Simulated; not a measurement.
# Na2, PBE: a self-consistent calculation at fixed positions

Program: an electronic-structure code (development build), plane waves with its own PAW datasets. The cell is a known structure type with other elements put in, then strained and with its atoms displaced. It was generated, and needn't be a real material.

## Input

Lengths are in Å, energies in eV and positions fractional. Keys for the starting density, mixing and convergence are left out.

```yaml
crystal:
  lattice:
    - [3.0999, -0.05113, 0.031889]
    - [-1.59423, 2.778831, 0.013366]
    - [0.049944, 0.053007, 5.017038]
  atoms:
    - { symbol: Na, position: [0.367557, 0.712521, 0.377965] }
    - { symbol: Na, position: [0.677521, 0.313293, 0.819517] }
kpoints:
  mp_grid: { grid: [7, 6, 4], shift: [0.5, 0.5, 0.0] }
magnetization:
  spin_polarized: false
scf:
  occupations: { method: fermi_dirac }
  lower_state_search: "off"
hamiltonian:
  pseudopotentials: { kind: paw }
  xc: pbe
basis:
  ecutwfc: 420
```

## Result

- Free energy: -2971.9770 eV per cell, -1485.9885 eV per atom (its zero depends on the PAW datasets)
- Energy extrapolated to zero smearing: -2971.9649 eV per cell
- Valence electrons: 18
- k-points at the start of the run: 84
- Spin: not polarised

Electrons near each atom are the smooth valence density's integral over a sphere (radii in Å: Na 1.40). The spheres may overlap, only waves up to 11 Å⁻¹ are summed, and the values aren't ionic charges.

| Atom | Electrons |
|---|---|
| Na 1 | 8.43 |
| Na 2 | 8.43 |

Long-wave Fourier components of the smooth valence density, as its integral over the cell times exp(-iG·r), in electrons:

| h k l | d, Å | Re | Im |
|---|---|---|---|
| 0 0 1 | 5.015 | -2.33 | 1.66 |
| 0 1 0 | 2.752 | -3.94 | 0.32 |
| 1 -1 0 | 2.739 | -7.73 | 0.47 |
| 1 0 0 | 2.663 | -6.97 | 0.99 |
| 0 0 2 | 2.508 | -3.69 | 10.8 |
| 0 1 1 | 2.435 | 9.10 | -7.69 |
| 1 -1 1 | 2.411 | 8.27 | -6.70 |
| 1 -1 -1 | 2.396 | -6.74 | -4.23 |
| 0 1 -1 | 2.391 | -8.97 | -5.37 |
| 1 0 1 | 2.380 | -6.11 | 5.83 |
| 1 0 -1 | 2.325 | 9.53 | 4.95 |
| 0 1 2 | 1.874 | -0.12 | 0.49 |
| 1 -1 2 | 1.856 | 0.77 | -2.77 |
| 1 0 2 | 1.852 | 1.54 | -8.08 |

This state isn't known to be the ground state.
